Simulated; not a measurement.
# In8Co4, PBE: a self-consistent calculation at fixed positions

Program: an electronic-structure code (development build), plane waves with its own PAW datasets. The cell is strained, with displaced atoms. It was generated, and needn't be a real material.

## Input

Lengths are in Å, energies in eV and positions fractional. Keys for the starting density, mixing and convergence are left out.

```yaml
crystal:
  lattice:
    - [-4.813297, 0.057298, 2.790124]
    - [-0.022717, 0.122817, 5.539811]
    - [-0.003557, 9.040716, 2.977383]
  atoms:
    - { symbol: In, position: [0.748571, 0.517453, 0.440442] }
    - { symbol: In, position: [0.775767, 0.689337, 0.057376] }
    - { symbol: In, position: [0.249779, 0.44341, 0.571043] }
    - { symbol: In, position: [0.261783, 0.325013, 0.915845] }
    - { symbol: In, position: [0.081523, 0.960047, 0.240971] }
    - { symbol: In, position: [0.420233, 0.286458, 0.249783] }
    - { symbol: In, position: [0.905538, 0.047392, 0.74925] }
    - { symbol: In, position: [0.575152, 0.710945, 0.755264] }
    - { symbol: Co, position: [0.742731, 0.250316, 0.994584] }
    - { symbol: Co, position: [0.745191, 0.971353, 0.492643] }
    - { symbol: Co, position: [0.2551, 0.728338, 0.007108] }
    - { symbol: Co, position: [0.25722, 0.00024, 0.50688] }
kpoints:
  mp_grid: { grid: [4, 4, 2], shift: [0.5, 0.0, 0.5] }
magnetization:
  spin_polarized: false
scf:
  occupations: { method: fermi_dirac }
  lower_state_search: "off"
hamiltonian:
  pseudopotentials: { kind: paw }
  xc: pbe
basis:
  ecutwfc: 420
```

## Result

- Free energy: -65286.3050 eV per cell, -5440.5254 eV per atom (its zero depends on the PAW datasets)
- Energy extrapolated to zero smearing: -65286.1048 eV per cell
- Valence electrons: 172
- k-points at the start of the run: 16
- Spin: not polarised

Electrons near each atom are the smooth valence density's integral over a sphere (radii in Å: In 1.40, Co 1.39). The spheres may overlap, only waves up to 11 Å⁻¹ are summed, and the values aren't ionic charges.

| Atom | Electrons |
|---|---|
| In 1 | 11.46 |
| In 2 | 11.46 |
| In 3 | 11.46 |
| In 4 | 11.52 |
| In 5 | 11.43 |
| In 6 | 11.53 |
| In 7 | 11.45 |
| In 8 | 11.54 |
| Co 9 | 16.55 |
| Co 10 | 16.52 |
| Co 11 | 16.57 |
| Co 12 | 16.52 |

Long-wave Fourier components of the smooth valence density, as its integral over the cell times exp(-iG·r), in electrons:

| h k l | d, Å | Re | Im |
|---|---|---|---|
| 0 0 1 | 8.973 | 0.64 | 2.42 |
| 1 0 0 | 4.802 | -2.17 | 0.32 |
| 1 1 1 | 4.694 | 25.7 | 3.61 |
| 0 1 1 | 4.664 | -23.9 | -0.82 |
| 1 1 0 | 4.605 | 17.3 | 4.56 |
| 0 1 0 | 4.572 | 14.4 | -0.01 |
| 0 0 2 | 4.486 | 45.1 | 0.30 |
| 1 0 -1 | 4.237 | 4.05 | 1.55 |
| 1 0 1 | 4.230 | -2.03 | -1.23 |
| 1 1 2 | 3.822 | 3.70 | 0.31 |
| 0 1 2 | 3.809 | 7.33 | 2.06 |
| 1 1 -1 | 3.682 | 16.8 | 6.32 |
| 0 1 -1 | 3.663 | -17.3 | 1.98 |
| 1 0 -2 | 3.281 | 3.83 | 5.32 |

This state isn't known to be the ground state.
